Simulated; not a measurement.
# ScSe, LDA with spin-orbit coupling: a self-consistent calculation at fixed positions

Program: an electronic-structure code (development build), plane waves with its own PAW datasets. The cell is a known structure type with other elements put in, at an estimated volume. It was generated, and needn't be a real material.

## Input

Lengths are in Å, energies in eV and positions fractional. Keys for the starting density, mixing and convergence are left out.

```yaml
crystal:
  lattice:
    - [0.0, 2.723594, 2.723594]
    - [2.723594, 0.0, 2.723594]
    - [2.723594, 2.723594, 0.0]
  atoms:
    - { symbol: Sc, position: [0.5, 0.5, 0.5] }
    - { symbol: Se, position: [0.0, 0.0, 0.0] }
kpoints:
  mp_grid: { grid: [6, 6, 6], shift: [0.0, 0.0, 0.0] }
magnetization:
  noncollinear: true
  spin_orbit: true
scf:
  occupations: { method: fermi_dirac }
hamiltonian:
  pseudopotentials: { kind: paw_fr }
  xc: lda
basis:
  ecutwfc: 420
```

## Result

- Free energy: -7475.9463 eV per cell, -3737.9732 eV per atom (its zero depends on the PAW datasets)
- Energy extrapolated to zero smearing: -7475.9266 eV per cell
- Valence electrons: 27
- k-points at the start of the run: 16
- Spin: spinor wavefunctions, with every site's spin moment under 0.01 μB

Electrons near each atom are the smooth valence density's integral over a sphere (radii in Å: Sc 1.40, Se 1.40). The spheres may overlap, only waves up to 11 Å⁻¹ are summed, and the values aren't ionic charges.

| Atom | Electrons |
|---|---|
| Sc 1 | 9.68 |
| Se 2 | 15.23 |

Long-wave Fourier components of the smooth valence density, as its integral over the cell times exp(-iG·r), in electrons:

| h k l | d, Å | Re | Im |
|---|---|---|---|
| 0 0 1 | 3.145 | 4.67 | 0.00 |
| 0 1 0 | 3.145 | 4.67 | 0.00 |
| 1 0 0 | 3.145 | 4.67 | 0.00 |
| 1 1 1 | 3.145 | 4.67 | 0.00 |
| 0 1 1 | 2.724 | 16.0 | 0.00 |
| 1 0 1 | 2.724 | 16.0 | 0.00 |
| 1 1 0 | 2.724 | 16.0 | 0.00 |
| 0 1 -1 | 1.926 | 11.4 | 0.00 |
| 1 0 -1 | 1.926 | 11.4 | 0.00 |
| 1 1 2 | 1.926 | 11.4 | 0.00 |
| 1 2 1 | 1.926 | 11.4 | 0.00 |
| 1 -1 0 | 1.926 | 11.4 | 0.00 |
| 2 1 1 | 1.926 | 11.4 | 0.00 |
| 0 1 2 | 1.642 | 3.31 | 0.00 |

This state isn't known to be the ground state.
